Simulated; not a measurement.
# Rh3Nb, r2SCAN: a self-consistent calculation at fixed positions

Program: an electronic-structure code (development build), plane waves with its own PAW datasets. The cell is a known structure type with other elements put in, at an estimated volume. It was generated, and needn't be a real material.

## Input

Lengths are in Å, energies in eV and positions fractional. Keys for the starting density, mixing and convergence are left out.

```yaml
crystal:
  lattice:
    - [3.865472, 0.0, 0.0]
    - [0.0, 3.865472, 0.0]
    - [0.0, 0.0, 3.865472]
  atoms:
    - { symbol: Rh, position: [0.0, 0.5, 0.5] }
    - { symbol: Rh, position: [0.5, 0.0, 0.5] }
    - { symbol: Rh, position: [0.5, 0.5, 0.0] }
    - { symbol: Nb, position: [0.0, 0.0, 0.0] }
kpoints:
  mp_grid: { grid: [5, 5, 5], shift: [0.5, 0.5, 0.5] }
magnetization:
  spin_polarized: false
scf:
  occupations: { method: fermi_dirac }
  lower_state_search: "off"
hamiltonian:
  pseudopotentials: { kind: paw }
  xc: r2scan
basis:
  ecutwfc: 500
```

## Result

- Free energy: -23811.7611 eV per cell, -5952.9403 eV per atom (its zero depends on the PAW datasets)
- Energy extrapolated to zero smearing: -23811.7201 eV per cell
- Valence electrons: 64
- k-points at the start of the run: 10
- Spin: not polarised

Electrons near each atom are the smooth valence density's integral over a sphere (radii in Å: Rh 1.40, Nb 1.40). The spheres may overlap, only waves up to 11 Å⁻¹ are summed, and the values aren't ionic charges.

| Atom | Electrons |
|---|---|
| Rh 1 | 16.52 |
| Rh 2 | 16.52 |
| Rh 3 | 16.52 |
| Nb 4 | 11.43 |

Long-wave Fourier components of the smooth valence density, as its integral over the cell times exp(-iG·r), in electrons:

| h k l | d, Å | Re | Im |
|---|---|---|---|
| 0 0 1 | 3.865 | -4.23 | 0.00 |
| 0 1 0 | 3.865 | -4.23 | 0.00 |
| 1 0 0 | 3.865 | -4.23 | 0.00 |
| 0 1 1 | 2.733 | -3.83 | 0.00 |
| 0 1 -1 | 2.733 | -3.83 | 0.00 |
| 1 0 1 | 2.733 | -3.83 | 0.00 |
| 1 0 -1 | 2.733 | -3.83 | 0.00 |
| 1 1 0 | 2.733 | -3.83 | 0.00 |
| 1 -1 0 | 2.733 | -3.83 | 0.00 |
| 1 1 1 | 2.232 | 27.7 | 0.00 |
| 1 1 -1 | 2.232 | 27.7 | 0.00 |
| 1 -1 1 | 2.232 | 27.7 | 0.00 |
| 1 -1 -1 | 2.232 | 27.7 | 0.00 |
| 0 0 2 | 1.933 | 22.3 | 0.00 |

This state isn't known to be the ground state.
